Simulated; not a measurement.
# NiAgSi2, r2SCANh: a self-consistent calculation at fixed positions

Program: an electronic-structure code (development build), plane waves with its own PAW datasets. The cell is a known structure type with other elements put in, then strained and with its atoms displaced. It was generated, and needn't be a real material.

## Input

Lengths are in Å, energies in eV and positions fractional. Keys for the starting density, mixing and convergence are left out.

```yaml
crystal:
  lattice:
    - [3.188791, -0.000839, -0.000383]
    - [-1.595122, 2.762515, -0.000267]
    - [-0.000313, -1.842496, 6.643675]
  atoms:
    - { symbol: Ni, position: [0.516524, 0.008724, 0.504009], spin: 2.0 }
    - { symbol: Ag, position: [0.985804, 0.985445, 0.998953] }
    - { symbol: Si, position: [0.126769, 0.266156, 0.362815] }
    - { symbol: Si, position: [0.88021, 0.766334, 0.644894] }
kpoints:
  mp_grid: { grid: [4, 4, 2], shift: [0, 0, 0] }
magnetization:
  spin_polarized: true
scf:
  occupations: { method: fermi_dirac }
hamiltonian:
  pseudopotentials: { kind: paw }
  xc: r2scanh
basis:
  ecutwfc: 500
```

## Result

The hybrid ran on the mesh above. Its free energy and density were then corrected to a 7×7×3 mesh, by adding the change that an r2SCAN run showed between the two meshes.

- Free energy: -14722.9247 eV per cell, -3680.7312 eV per atom (its zero depends on the PAW datasets)
- Valence electrons: 45
- k-points at the start of the run: 20
- Spin: collinear, with every site's spin moment under 0.01 μB

Electrons near each atom are the smooth valence density's integral over a sphere (radii in Å: Ni 1.38, Ag 1.40, Si 1.40). The spheres may overlap, only waves up to 11 Å⁻¹ are summed, and the values aren't ionic charges.

| Atom | Electrons |
|---|---|
| Ni 1 | 19.45 |
| Ag 2 | 18.16 |
| Si 3 | 4.40 |
| Si 4 | 4.45 |

Long-wave Fourier components of the smooth valence density, as its integral over the cell times exp(-iG·r), in electrons:

| h k l | d, Å | Re | Im |
|---|---|---|---|
| 0 0 1 | 6.643 | -3.51 | 0.64 |
| 0 0 2 | 3.322 | 27.3 | -0.51 |
| 1 -1 0 | 2.736 | -0.20 | 0.73 |
| 0 1 -1 | 2.736 | -0.13 | 1.27 |
| 1 0 0 | 2.735 | -0.17 | 2.40 |
| 1 -1 1 | 2.662 | 24.5 | -0.91 |
| 0 1 0 | 2.662 | 24.3 | 0.35 |
| 1 0 -1 | 2.661 | 24.4 | -0.08 |
| 0 1 -2 | 2.416 | 21.6 | 0.81 |
| 1 -1 -1 | 2.416 | 21.7 | -0.50 |
| 1 0 1 | 2.415 | 21.5 | -0.53 |
| 1 -1 2 | 2.270 | -2.16 | 1.26 |
| 1 0 -2 | 2.270 | -2.22 | 1.35 |
| 0 1 1 | 2.270 | -2.18 | 1.92 |

This state isn't known to be the ground state.
